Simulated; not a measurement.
# S6Tl4Ta2, r2SCAN: a self-consistent calculation at fixed positions

Program: an electronic-structure code (development build), plane waves with its own PAW datasets. The cell is a known structure type with other elements put in, then strained and with its atoms displaced. It was generated, and needn't be a real material.

## Input

Lengths are in Å, energies in eV and positions fractional. Keys for the starting density, mixing and convergence are left out.

```yaml
crystal:
  lattice:
    - [-0.064235, 3.680415, 0.047455]
    - [11.190101, -2.033189, -0.163357]
    - [0.593009, -0.099845, -7.365838]
  atoms:
    - { symbol: S, position: [0.108523, 0.170646, 0.001841] }
    - { symbol: S, position: [0.944798, 0.819117, 0.005919] }
    - { symbol: Tl, position: [0.507253, 0.013393, 0.760171] }
    - { symbol: Tl, position: [0.482124, 0.991909, 0.245872] }
    - { symbol: Tl, position: [0.324449, 0.676789, 0.797787] }
    - { symbol: Tl, position: [0.638693, 0.328949, 0.204088] }
    - { symbol: Ta, position: [0.167778, 0.304094, 0.708585] }
    - { symbol: Ta, position: [0.86004, 0.698788, 0.284907] }
    - { symbol: S, position: [0.09416, 0.161612, 0.463093] }
    - { symbol: S, position: [0.898939, 0.825884, 0.526427] }
    - { symbol: S, position: [0.722987, 0.429465, 0.715508] }
    - { symbol: S, position: [0.271246, 0.557344, 0.270523] }
kpoints:
  mp_grid: { grid: [5, 2, 3], shift: [0.5, 0.0, 0.5] }
magnetization:
  spin_polarized: false
scf:
  occupations: { method: cold, width: 0.0125 }
  lower_state_search: "off"
hamiltonian:
  pseudopotentials: { kind: paw }
  xc: r2scan
basis:
  ecutwfc: 500
```

## Result

- Free energy: -71164.6433 eV per cell, -5930.3869 eV per atom (its zero depends on the PAW datasets)
- Energy extrapolated to zero smearing: -71164.6431 eV per cell
- Valence electrons: 114
- k-points at the start of the run: 16
- Spin: not polarised

Electrons near each atom are the smooth valence density's integral over a sphere (radii in Å: S 1.32, Tl 1.40, Ta 1.40). The spheres may overlap, only waves up to 11 Å⁻¹ are summed, and the values aren't ionic charges.

| Atom | Electrons |
|---|---|
| S 1 | 5.28 |
| S 2 | 5.37 |
| Tl 3 | 11.19 |
| Tl 4 | 11.20 |
| Tl 5 | 11.20 |
| Tl 6 | 11.20 |
| Ta 7 | 11.16 |
| Ta 8 | 11.14 |
| S 9 | 5.26 |
| S 10 | 5.33 |
| S 11 | 5.56 |
| S 12 | 5.41 |

Long-wave Fourier components of the smooth valence density, as its integral over the cell times exp(-iG·r), in electrons:

| h k l | d, Å | Re | Im |
|---|---|---|---|
| 0 1 0 | 11.106 | 5.60 | -0.18 |
| 0 0 1 | 7.356 | 0.71 | -0.87 |
| 0 1 1 | 6.411 | 5.84 | 0.70 |
| 0 1 -1 | 5.888 | -3.83 | 0.55 |
| 0 2 0 | 5.553 | -11.6 | -0.21 |
| 0 2 1 | 4.642 | -1.44 | -1.47 |
| 0 2 -1 | 4.248 | -0.04 | -0.01 |
| 0 3 0 | 3.702 | 29.7 | -3.86 |
| 0 0 2 | 3.678 | -37.5 | -0.31 |
| 1 -1 0 | 3.648 | -5.10 | -3.84 |
| 1 0 0 | 3.610 | -6.20 | -3.23 |
| 0 1 2 | 3.592 | -6.48 | 2.04 |
| 0 3 1 | 3.436 | 5.74 | 1.03 |
| 0 1 -2 | 3.399 | 18.7 | -1.05 |

This state isn't known to be the ground state.
